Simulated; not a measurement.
# Si2YbPd2, PBE: a self-consistent calculation at fixed positions

Program: an electronic-structure code (development build), plane waves with its own PAW datasets. The cell is a known structure type with other elements put in, then strained and with its atoms displaced. It was generated, and needn't be a real material.

## Input

Lengths are in Å, energies in eV and positions fractional. Keys for the starting density, mixing and convergence are left out.

```yaml
crystal:
  lattice:
    - [-0.021819, 3.999445, -0.00688]
    - [3.906257, -0.021819, 0.039007]
    - [1.895017, 1.997139, -4.723001]
  atoms:
    - { symbol: Si, position: [0.341514, 0.322599, 0.204968] }
    - { symbol: Si, position: [0.638097, 0.604765, 0.793737] }
    - { symbol: Yb, position: [0.021319, 0.068616, 0.019442] }
    - { symbol: Pd, position: [0.822354, 0.1881, 0.519433] }
    - { symbol: Pd, position: [0.271764, 0.812422, 0.514416] }
kpoints:
  mp_grid: { grid: [5, 5, 4], shift: [0.0, 0.0, 0.5] }
magnetization:
  spin_polarized: false
scf:
  occupations: { method: fermi_dirac }
  lower_state_search: "off"
hamiltonian:
  pseudopotentials: { kind: paw }
  xc: pbe
basis:
  ecutwfc: 420
```

## Result

- Free energy: -29011.1624 eV per cell, -5802.2325 eV per atom (its zero depends on the PAW datasets)
- Energy extrapolated to zero smearing: -29011.1044 eV per cell
- Valence electrons: 68
- k-points at the start of the run: 50
- Spin: not polarised

Electrons near each atom are the smooth valence density's integral over a sphere (radii in Å: Si 1.40, Yb 1.40, Pd 1.40). The spheres may overlap, only waves up to 11 Å⁻¹ are summed, and the values aren't ionic charges.

| Atom | Electrons |
|---|---|
| Si 1 | 5.05 |
| Si 2 | 4.38 |
| Yb 3 | 22.43 |
| Pd 4 | 18.09 |
| Pd 5 | 18.00 |

Long-wave Fourier components of the smooth valence density, as its integral over the cell times exp(-iG·r), in electrons:

| h k l | d, Å | Re | Im |
|---|---|---|---|
| 0 0 1 | 4.738 | -8.28 | 0.70 |
| 1 0 1 | 3.689 | 10.1 | -3.06 |
| 1 0 0 | 3.680 | 20.1 | -3.86 |
| 0 1 0 | 3.636 | 24.5 | -8.20 |
| 0 1 1 | 3.586 | 2.68 | -9.25 |
| 1 -1 0 | 2.810 | -1.05 | 9.76 |
| 1 1 1 | 2.779 | -6.13 | -1.03 |
| 1 0 2 | 2.483 | 16.6 | -7.15 |
| 0 1 -1 | 2.480 | 6.58 | -5.05 |
| 1 0 -1 | 2.475 | 12.2 | 0.42 |
| 1 -1 1 | 2.435 | 29.1 | -3.85 |
| 0 1 2 | 2.433 | 17.6 | -10.3 |
| 1 1 0 | 2.410 | 29.2 | -13.1 |
| 1 -1 -1 | 2.399 | 28.9 | 2.63 |

This state isn't known to be the ground state.
